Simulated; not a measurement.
# Pt3La, PBE: a self-consistent calculation at fixed positions

Program: an electronic-structure code (development build), plane waves with its own PAW datasets. The cell matches entry 2310234 of the Crystallography Open Database, at 1.045 times its volume per atom.

## Input

Lengths are in Å, energies in eV and positions fractional. Keys for the starting density, mixing and convergence are left out.

```yaml
crystal:
  lattice:
    - [4.134785, 0.0, 0.0]
    - [0.0, 4.134785, 0.0]
    - [0.0, 0.0, 4.134785]
  atoms:
    - { symbol: Pt, position: [0.0, 0.5, 0.5] }
    - { symbol: Pt, position: [0.5, 0.0, 0.5] }
    - { symbol: Pt, position: [0.5, 0.5, 0.0] }
    - { symbol: La, position: [0.0, 0.0, 0.0] }
kpoints:
  mp_grid: { grid: [4, 4, 4], shift: [0.5, 0.5, 0.5] }
magnetization:
  spin_polarized: false
scf:
  occupations: { method: gaussian, width: 0.0141 }
  lower_state_search: "off"
hamiltonian:
  pseudopotentials: { kind: paw }
  xc: pbe
basis:
  ecutwfc: 420
```

## Result

- Free energy: -43822.3481 eV per cell, -10955.5870 eV per atom (its zero depends on the PAW datasets)
- Energy extrapolated to zero smearing: -43822.3480 eV per cell
- Valence electrons: 65
- k-points at the start of the run: 4
- Spin: not polarised

Electrons near each atom are the smooth valence density's integral over a sphere (radii in Å: Pt 1.40, La 1.40). The spheres may overlap, only waves up to 11 Å⁻¹ are summed, and the values aren't ionic charges.

| Atom | Electrons |
|---|---|
| Pt 1 | 17.02 |
| Pt 2 | 17.02 |
| Pt 3 | 17.02 |
| La 4 | 8.57 |

Long-wave Fourier components of the smooth valence density, as its integral over the cell times exp(-iG·r), in electrons:

| h k l | d, Å | Re | Im |
|---|---|---|---|
| 0 0 1 | 4.135 | -7.37 | 0.00 |
| 0 1 0 | 4.135 | -7.37 | 0.00 |
| 1 0 0 | 4.135 | -7.37 | 0.00 |
| 0 1 1 | 2.924 | -6.74 | 0.00 |
| 0 1 -1 | 2.924 | -6.74 | 0.00 |
| 1 0 1 | 2.924 | -6.74 | 0.00 |
| 1 0 -1 | 2.924 | -6.74 | 0.00 |
| 1 1 0 | 2.924 | -6.74 | 0.00 |
| 1 -1 0 | 2.924 | -6.74 | 0.00 |
| 1 1 1 | 2.387 | 27.5 | 0.00 |
| 1 1 -1 | 2.387 | 27.5 | 0.00 |
| 1 -1 1 | 2.387 | 27.5 | 0.00 |
| 1 -1 -1 | 2.387 | 27.5 | 0.00 |
| 0 0 2 | 2.067 | 21.8 | 0.00 |

This state isn't known to be the ground state.
